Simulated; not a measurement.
# Tl8Zr3S12, PBEsol: a self-consistent calculation at fixed positions

Program: an electronic-structure code (development build), plane waves with its own PAW datasets. The cell is a crystal's, with a point defect. It was generated, and needn't be a real material.

## Input

Lengths are in Å, energies in eV and positions fractional. Keys for the starting density, mixing and convergence are left out.

```yaml
crystal:
  lattice:
    - [7.611018, 3.551143, -0.085059]
    - [-0.16888, 7.457345, 0.039618]
    - [-1.434709, 0.083587, 9.708243]
  atoms:
    - { symbol: Tl, position: [0.066682, 0.108723, 0.649909] }
    - { symbol: Tl, position: [0.041585, 0.605436, 0.646728] }
    - { symbol: Tl, position: [0.939607, 0.406706, 0.3484] }
    - { symbol: Tl, position: [0.913355, 0.929419, 0.321258] }
    - { symbol: Tl, position: [0.734379, 0.275654, 0.996898] }
    - { symbol: Tl, position: [0.746905, 0.738506, 0.029957] }
    - { symbol: Tl, position: [0.260429, 0.25289, 0.989477] }
    - { symbol: Tl, position: [0.246489, 0.746048, 0.999736] }
    - { symbol: Zr, position: [0.409519, 0.914474, 0.329362] }
    - { symbol: Zr, position: [0.604696, 0.07091, 0.663407] }
    - { symbol: Zr, position: [0.610628, 0.56198, 0.652325] }
    - { symbol: S, position: [0.139704, 0.058452, 0.192319] }
    - { symbol: S, position: [0.13877, 0.564608, 0.200776] }
    - { symbol: S, position: [0.853911, 0.425583, 0.807392] }
    - { symbol: S, position: [0.8786, 0.897166, 0.82765] }
    - { symbol: S, position: [0.441812, 0.406629, 0.784302] }
    - { symbol: S, position: [0.467154, 0.899212, 0.780429] }
    - { symbol: S, position: [0.573616, 0.085406, 0.200067] }
    - { symbol: S, position: [0.523203, 0.607309, 0.214651] }
    - { symbol: S, position: [0.708332, 0.282075, 0.509386] }
    - { symbol: S, position: [0.700464, 0.76728, 0.528313] }
    - { symbol: S, position: [0.307339, 0.238174, 0.492242] }
    - { symbol: S, position: [0.304704, 0.704276, 0.471845] }
kpoints:
  mp_grid: { grid: [3, 3, 2], shift: [0.5, 0.0, 0.0] }
magnetization:
  spin_polarized: false
scf:
  occupations: { method: fermi_dirac, width: 0.0524 }
  lower_state_search: "off"
hamiltonian:
  pseudopotentials: { kind: paw }
  xc: pbesol
basis:
  ecutwfc: 420
```

## Result

- Free energy: -113383.8218 eV per cell, -4929.7314 eV per atom (its zero depends on the PAW datasets)
- Energy extrapolated to zero smearing: -113383.7653 eV per cell
- Valence electrons: 212
- k-points at the start of the run: 10
- Spin: not polarised

Electrons near each atom are the smooth valence density's integral over a sphere (radii in Å: Tl 1.40, Zr 1.40, S 1.32). The spheres may overlap, only waves up to 11 Å⁻¹ are summed, and the values aren't ionic charges.

| Atom | Electrons |
|---|---|
| Tl 1 | 11.18 |
| Tl 2 | 11.23 |
| Tl 3 | 11.19 |
| Tl 4 | 11.20 |
| Tl 5 | 11.24 |
| Tl 6 | 11.16 |
| Tl 7 | 11.17 |
| Tl 8 | 11.20 |
| Zr 9 | 10.14 |
| Zr 10 | 10.09 |
| Zr 11 | 10.36 |
| S 12 | 5.39 |
| S 13 | 5.03 |
| S 14 | 5.49 |
| S 15 | 5.28 |
| S 16 | 5.27 |
| S 17 | 5.31 |
| S 18 | 5.20 |
| S 19 | 5.19 |
| S 20 | 5.33 |
| S 21 | 5.54 |
| S 22 | 5.18 |
| S 23 | 5.18 |

Long-wave Fourier components of the smooth valence density, as its integral over the cell times exp(-iG·r), in electrons:

| h k l | d, Å | Re | Im |
|---|---|---|---|
| 0 0 1 | 9.687 | -4.52 | 6.03 |
| 1 0 0 | 7.592 | 2.25 | 10.0 |
| 0 1 0 | 6.808 | 4.26 | 4.78 |
| 1 1 0 | 6.577 | -5.48 | -8.61 |
| 1 0 -1 | 6.499 | 3.99 | 1.82 |
| 0 1 1 | 5.793 | 4.64 | -9.31 |
| 1 1 -1 | 5.600 | 9.23 | 5.41 |
| 1 0 1 | 5.561 | -13.1 | -9.73 |
| 0 1 -1 | 5.370 | -9.65 | 8.68 |
| 1 1 1 | 5.295 | -1.78 | 7.27 |
| 0 0 2 | 4.844 | 0.39 | -12.4 |
| 1 0 -2 | 4.415 | -6.08 | -8.66 |
| 1 -1 0 | 4.274 | -6.89 | -1.16 |
| 1 -1 -1 | 4.130 | -1.08 | -10.2 |

This state isn't known to be the ground state.
